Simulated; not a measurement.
# CdRb2Se2O6, a composed functional: a self-consistent calculation at fixed positions

Program: an electronic-structure code (development build), plane waves with its own PAW datasets. The cell is a slab in vacuum. It was generated, and needn't be a real material.

## Input

Lengths are in Å, energies in eV and positions fractional. Keys for the starting density, mixing and convergence are left out.

```yaml
crystal:
  lattice:
    - [6.002505, 0.0, 0.0]
    - [-0.340145, -9.387724, 0.0]
    - [0.0, 0.0, 19.95943409]
  atoms:
    - { symbol: Cd, position: [0.061875, 0.950661, 0.43720871] }
    - { symbol: Rb, position: [0.581693, 0.278878, 0.47559741] }
    - { symbol: Rb, position: [0.055563, 0.251653, 0.57413622] }
    - { symbol: Se, position: [0.061672, 0.652885, 0.52539331] }
    - { symbol: Se, position: [0.562317, 0.888088, 0.52364913] }
    - { symbol: O, position: [0.828225, 0.537468, 0.52998197] }
    - { symbol: O, position: [0.072427, 0.6953, 0.44458581] }
    - { symbol: O, position: [0.288979, 0.533402, 0.52746564] }
    - { symbol: O, position: [0.79374, 0.9996, 0.52089307] }
    - { symbol: O, position: [0.333785, 0.0042, 0.51909285] }
    - { symbol: O, position: [0.072645, 0.202923, 0.42586378] }
kpoints:
  mp_grid: { grid: [3, 2, 1], shift: [0.5, 0.0, 0.0] }
magnetization:
  spin_polarized: false
scf:
  occupations: { method: methfessel_paxton, width: 0.0577 }
  lower_state_search: "off"
hamiltonian:
  pseudopotentials: { kind: paw }
  xc: { exchange: r2scan, correlation: pbesol }
efield:
  axis: 3
  dipole_correction: true
basis:
  ecutwfc: 500
```

## Result

- Free energy: -29224.8489 eV per cell, -2656.8044 eV per atom (its zero depends on the PAW datasets)
- Energy extrapolated to zero smearing: -29224.8483 eV per cell
- Valence electrons: 106
- k-points at the start of the run: 4
- Spin: not polarised

Electrons near each atom are the smooth valence density's integral over a sphere (radii in Å: Cd 1.40, Rb 1.40, Se 1.40, O 0.95). The spheres may overlap, only waves up to 11 Å⁻¹ are summed, and the values aren't ionic charges.

| Atom | Electrons |
|---|---|
| Cd 1 | 18.45 |
| Rb 2 | 7.45 |
| Rb 3 | 7.45 |
| Se 4 | 16.55 |
| Se 5 | 15.73 |
| O 6 | 5.67 |
| O 7 | 5.76 |
| O 8 | 5.61 |
| O 9 | 5.71 |
| O 10 | 5.63 |
| O 11 | 5.36 |

Long-wave Fourier components of the smooth valence density, as its integral over the cell times exp(-iG·r), in electrons:

| h k l | d, Å | Re | Im |
|---|---|---|---|
| 0 0 1 | 19.959 | -101 | -1.35 |
| 0 0 2 | 9.980 | 85.9 | 1.72 |
| 0 1 0 | 9.388 | 18.9 | 14.5 |
| 0 1 1 | 8.495 | -17.7 | -21.8 |
| 0 1 -1 | 8.495 | -17.3 | -7.85 |
| 0 1 2 | 6.838 | 14.4 | 28.2 |
| 0 1 -2 | 6.838 | 12.6 | 3.27 |
| 0 0 3 | 6.653 | -65.2 | -0.35 |
| 1 0 0 | 5.999 | 27.3 | -10.7 |
| 1 0 1 | 5.745 | -27.3 | 3.20 |
| 1 0 -1 | 5.745 | -21.2 | 15.7 |
| 0 1 3 | 5.428 | -10.5 | -31.8 |
| 0 1 -3 | 5.428 | -5.35 | -1.04 |
| 1 0 2 | 5.141 | 21.6 | 5.22 |

This state isn't known to be the ground state.
